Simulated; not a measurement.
# Ga4CaBaO8C, a composed functional: a self-consistent calculation at fixed positions

Program: an electronic-structure code (development build), plane waves with its own PAW datasets. The cell is a crystal's, with a point defect. It was generated, and needn't be a real material.

## Input

Lengths are in Å, energies in eV and positions fractional. Keys for the starting density, mixing and convergence are left out.

```yaml
crystal:
  lattice:
    - [0.035074, 0.049319, 5.15339]
    - [4.229061, -4.74425, 2.560742]
    - [4.34524, 4.879817, -2.504651]
  atoms:
    - { symbol: Ga, position: [0.598806, 0.143636, 0.459137] }
    - { symbol: Ga, position: [0.301094, 0.890293, 0.547247] }
    - { symbol: Ga, position: [0.684571, 0.54414, 0.888351] }
    - { symbol: Ga, position: [0.25132, 0.474457, 0.132399] }
    - { symbol: Ca, position: [0.930169, 0.481515, 0.495918] }
    - { symbol: Ba, position: [0.029704, 0.007716, 0.006201] }
    - { symbol: O, position: [0.261136, 0.124685, 0.460732] }
    - { symbol: O, position: [0.898814, 0.909084, 0.513229] }
    - { symbol: O, position: [0.272696, 0.537886, 0.867233] }
    - { symbol: O, position: [0.89942, 0.484296, 0.119397] }
    - { symbol: O, position: [0.373391, 0.685947, 0.322267] }
    - { symbol: O, position: [0.768336, 0.268806, 0.649138] }
    - { symbol: O, position: [0.604445, 0.189274, 0.212109] }
    - { symbol: O, position: [0.575826, 0.81429, 0.800843] }
    - { symbol: C, position: [0.362554, 0.135029, 0.687555] }
kpoints:
  mp_grid: { grid: [4, 3, 3], shift: [0.5, 0.5, 0.5] }
magnetization:
  spin_polarized: false
scf:
  occupations: { method: fermi_dirac, width: 0.0336 }
  lower_state_search: "off"
hamiltonian:
  pseudopotentials: { kind: paw }
  xc: { exchange: { rpbe: 0.48, slater: 0.52 }, correlation: lyp }
total_charge: -1
basis:
  ecutwfc: 420
```

## Result

- Free energy: -27229.3647 eV per cell, -1815.2910 eV per atom (its zero depends on the PAW datasets)
- Energy extrapolated to zero smearing: -27229.3477 eV per cell
- Valence electrons: 125
- k-points at the start of the run: 18
- Spin: not polarised

Electrons near each atom are the smooth valence density's integral over a sphere (radii in Å: Ga 1.40, Ca 1.40, Ba 1.40, O 0.95, C 1.06). The spheres may overlap, only waves up to 11 Å⁻¹ are summed, and the values aren't ionic charges.

| Atom | Electrons |
|---|---|
| Ga 1 | 14.77 |
| Ga 2 | 13.76 |
| Ga 3 | 13.16 |
| Ga 4 | 12.96 |
| Ca 5 | 8.40 |
| Ba 6 | 7.34 |
| O 7 | 5.97 |
| O 8 | 5.72 |
| O 9 | 5.57 |
| O 10 | 5.88 |
| O 11 | 5.69 |
| O 12 | 5.84 |
| O 13 | 5.63 |
| O 14 | 5.64 |
| C 15 | 3.98 |

Long-wave Fourier components of the smooth valence density, as its integral over the cell times exp(-iG·r), in electrons:

| h k l | d, Å | Re | Im |
|---|---|---|---|
| 0 0 1 | 6.515 | -13.8 | 1.16 |
| 0 1 0 | 6.316 | -5.84 | -5.00 |
| 0 1 -1 | 4.834 | -21.9 | 2.19 |
| 1 0 0 | 4.582 | -10.7 | -2.05 |
| 1 1 -1 | 4.513 | -16.2 | 1.60 |
| 1 1 0 | 4.441 | 2.99 | -2.87 |
| 1 0 -1 | 4.391 | 15.0 | 4.59 |
| 0 1 1 | 4.285 | -37.9 | 10.9 |
| 1 0 1 | 3.324 | -4.63 | -1.42 |
| 0 0 2 | 3.258 | 20.6 | -1.14 |
| 1 1 -2 | 3.251 | -8.45 | -6.03 |
| 1 -1 0 | 3.250 | -17.8 | -4.90 |
| 1 2 -1 | 3.220 | -9.62 | -1.52 |
| 1 1 1 | 3.172 | 19.1 | 1.80 |

This state isn't known to be the ground state.
